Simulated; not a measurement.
# Ru3RhGa12, r2SCAN +U: a self-consistent calculation at fixed positions

Program: an electronic-structure code (development build), plane waves with its own PAW datasets. The cell is a crystal's, with a point defect. It was generated, and needn't be a real material.

## Input

Lengths are in Å, energies in eV and positions fractional. Keys for the starting density, mixing and convergence are left out.

```yaml
crystal:
  lattice:
    - [6.453839, 0.006882, -0.008304]
    - [0.006882, 6.443823, 0.017573]
    - [-0.008604, 0.018206, 6.703357]
  atoms:
    - { symbol: Ru, position: [0.337095, 0.343611, 0.9978] }
    - { symbol: Ru, position: [0.173538, 0.840779, 0.497198] }
    - { symbol: Ru, position: [0.660566, 0.661348, 0.999308] }
    - { symbol: Rh, position: [0.835516, 0.165988, 0.506848] }
    - { symbol: Ga, position: [0.003701, 0.496383, 0.003369] }
    - { symbol: Ga, position: [0.997183, 0.495561, 0.496657] }
    - { symbol: Ga, position: [0.4931, 0.996254, 0.491234] }
    - { symbol: Ga, position: [0.499749, 0.994848, 0.998724] }
    - { symbol: Ga, position: [0.157811, 0.153667, 0.26368] }
    - { symbol: Ga, position: [0.349095, 0.659413, 0.774843] }
    - { symbol: Ga, position: [0.843666, 0.858752, 0.252335] }
    - { symbol: Ga, position: [0.658948, 0.350817, 0.763655] }
    - { symbol: Ga, position: [0.655709, 0.341045, 0.233649] }
    - { symbol: Ga, position: [0.835537, 0.85265, 0.735602] }
    - { symbol: Ga, position: [0.356059, 0.644651, 0.245305] }
    - { symbol: Ga, position: [0.162353, 0.139756, 0.734026] }
kpoints:
  mp_grid: { grid: [3, 3, 3], shift: [0.0, 0.5, 0.5] }
magnetization:
  spin_polarized: false
scf:
  occupations: { method: methfessel_paxton, width: 0.0346 }
  lower_state_search: "off"
hamiltonian:
  pseudopotentials: { kind: paw }
  xc: r2scan
  hubbard:
    projectors: all-electron-ortho-atomic
    sites: [{ species: Rh, l: d, u: 1.88, j: 0.65 }]
basis:
  ecutwfc: 500
```

## Result

- Free energy: -69575.7851 eV per cell, -4348.4866 eV per atom (its zero depends on the PAW datasets)
- Energy extrapolated to zero smearing: -69575.7853 eV per cell
- Valence electrons: 221
- k-points at the start of the run: 14
- Spin: not polarised

Electrons near each atom are the smooth valence density's integral over a sphere (radii in Å: Ru 1.40, Rh 1.40, Ga 1.40). The spheres may overlap, only waves up to 11 Å⁻¹ are summed, and the values aren't ionic charges.

| Atom | Electrons |
|---|---|
| Ru 1 | 15.51 |
| Ru 2 | 15.51 |
| Ru 3 | 15.55 |
| Rh 4 | 16.68 |
| Ga 5 | 12.13 |
| Ga 6 | 12.06 |
| Ga 7 | 12.19 |
| Ga 8 | 12.13 |
| Ga 9 | 12.11 |
| Ga 10 | 12.19 |
| Ga 11 | 12.04 |
| Ga 12 | 12.14 |
| Ga 13 | 12.12 |
| Ga 14 | 12.08 |
| Ga 15 | 12.15 |
| Ga 16 | 12.12 |

Eigenvalues of the Hubbard occupation matrices (for one spin):

- Rh 4 4d: 0.80 0.82 0.85 0.87 0.88

Long-wave Fourier components of the smooth valence density, as its integral over the cell times exp(-iG·r), in electrons:

| h k l | d, Å | Re | Im |
|---|---|---|---|
| 0 0 1 | 6.703 | -0.01 | -0.56 |
| 1 0 0 | 6.454 | -2.52 | 0.62 |
| 0 1 0 | 6.444 | 1.75 | -1.27 |
| 0 1 1 | 4.658 | -33.0 | 2.93 |
| 1 0 -1 | 4.655 | -30.0 | 0.23 |
| 1 0 1 | 4.643 | -31.4 | 0.22 |
| 0 1 -1 | 4.633 | -31.3 | 1.50 |
| 1 1 0 | 4.565 | 0.68 | -3.77 |
| 1 -1 0 | 4.555 | -2.50 | 3.22 |
| 1 -1 -1 | 3.777 | 29.9 | 0.58 |
| 1 1 1 | 3.777 | -27.9 | 3.46 |
| 1 1 -1 | 3.769 | -31.3 | 1.98 |
| 1 -1 1 | 3.758 | 31.9 | 0.35 |
| 0 0 2 | 3.352 | 6.36 | 1.30 |

This state isn't known to be the ground state.
